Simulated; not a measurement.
# Pd4Pb2La4, PBE: a self-consistent calculation at fixed positions

Program: an electronic-structure code (development build), plane waves with its own PAW datasets. The cell matches entry 1532870 of the Crystallography Open Database, at 1.015 times its volume per atom.

## Input

Lengths are in Å, energies in eV and positions fractional. Keys for the starting density, mixing and convergence are left out.

```yaml
crystal:
  lattice:
    - [7.991767, 0.0, 0.0]
    - [0.0, 7.991767, 0.0]
    - [0.0, 0.0, 3.953819]
  atoms:
    - { symbol: Pd, position: [0.3767, 0.8767, 0.0] }
    - { symbol: Pd, position: [0.1233, 0.3767, 0.0] }
    - { symbol: Pd, position: [0.6233, 0.1233, 0.0] }
    - { symbol: Pd, position: [0.8767, 0.6233, 0.0] }
    - { symbol: Pb, position: [0.0, 0.0, 0.0] }
    - { symbol: Pb, position: [0.5, 0.5, 0.0] }
    - { symbol: La, position: [0.1778, 0.6778, 0.5] }
    - { symbol: La, position: [0.3222, 0.1778, 0.5] }
    - { symbol: La, position: [0.8222, 0.3222, 0.5] }
    - { symbol: La, position: [0.6778, 0.8222, 0.5] }
kpoints:
  mp_grid: { grid: [3, 3, 5], shift: [0.0, 0.0, 0.0] }
magnetization:
  spin_polarized: false
scf:
  occupations: { method: cold, width: 0.2599 }
  lower_state_search: "off"
hamiltonian:
  pseudopotentials: { kind: paw }
  xc: pbe
basis:
  ecutwfc: 420
```

## Result

- Free energy: -76712.8242 eV per cell, -7671.2824 eV per atom (its zero depends on the PAW datasets)
- Energy extrapolated to zero smearing: -76712.8211 eV per cell
- Valence electrons: 144
- k-points at the start of the run: 9
- Spin: not polarised

Electrons near each atom are the smooth valence density's integral over a sphere (radii in Å: Pd 1.40, Pb 1.40, La 1.40). The spheres may overlap, only waves up to 11 Å⁻¹ are summed, and the values aren't ionic charges.

| Atom | Electrons |
|---|---|
| Pd 1 | 17.32 |
| Pd 2 | 17.32 |
| Pd 3 | 17.32 |
| Pd 4 | 17.32 |
| Pb 5 | 12.09 |
| Pb 6 | 12.09 |
| La 7 | 8.23 |
| La 8 | 8.23 |
| La 9 | 8.23 |
| La 10 | 8.23 |

Long-wave Fourier components of the smooth valence density, as its integral over the cell times exp(-iG·r), in electrons:

| h k l | d, Å | Re | Im |
|---|---|---|---|
| 1 1 0 | 5.651 | -15.4 | 0.00 |
| 1 -1 0 | 5.651 | -15.4 | 0.00 |
| 0 2 0 | 3.996 | 5.81 | 0.00 |
| 2 0 0 | 3.996 | 5.81 | 0.00 |
| 0 0 1 | 3.954 | 51.4 | 0.00 |
| 1 2 0 | 3.574 | 22.1 | 0.00 |
| 1 -2 0 | 3.574 | -22.1 | 0.00 |
| 2 1 0 | 3.574 | -22.1 | 0.00 |
| 2 -1 0 | 3.574 | 22.1 | 0.00 |
| 1 1 1 | 3.240 | -5.65 | 0.00 |
| 1 1 -1 | 3.240 | -5.65 | 0.00 |
| 1 -1 1 | 3.240 | -5.65 | 0.00 |
| 1 -1 -1 | 3.240 | -5.65 | 0.00 |
| 2 2 0 | 2.825 | 19.5 | 0.00 |

This state isn't known to be the ground state.
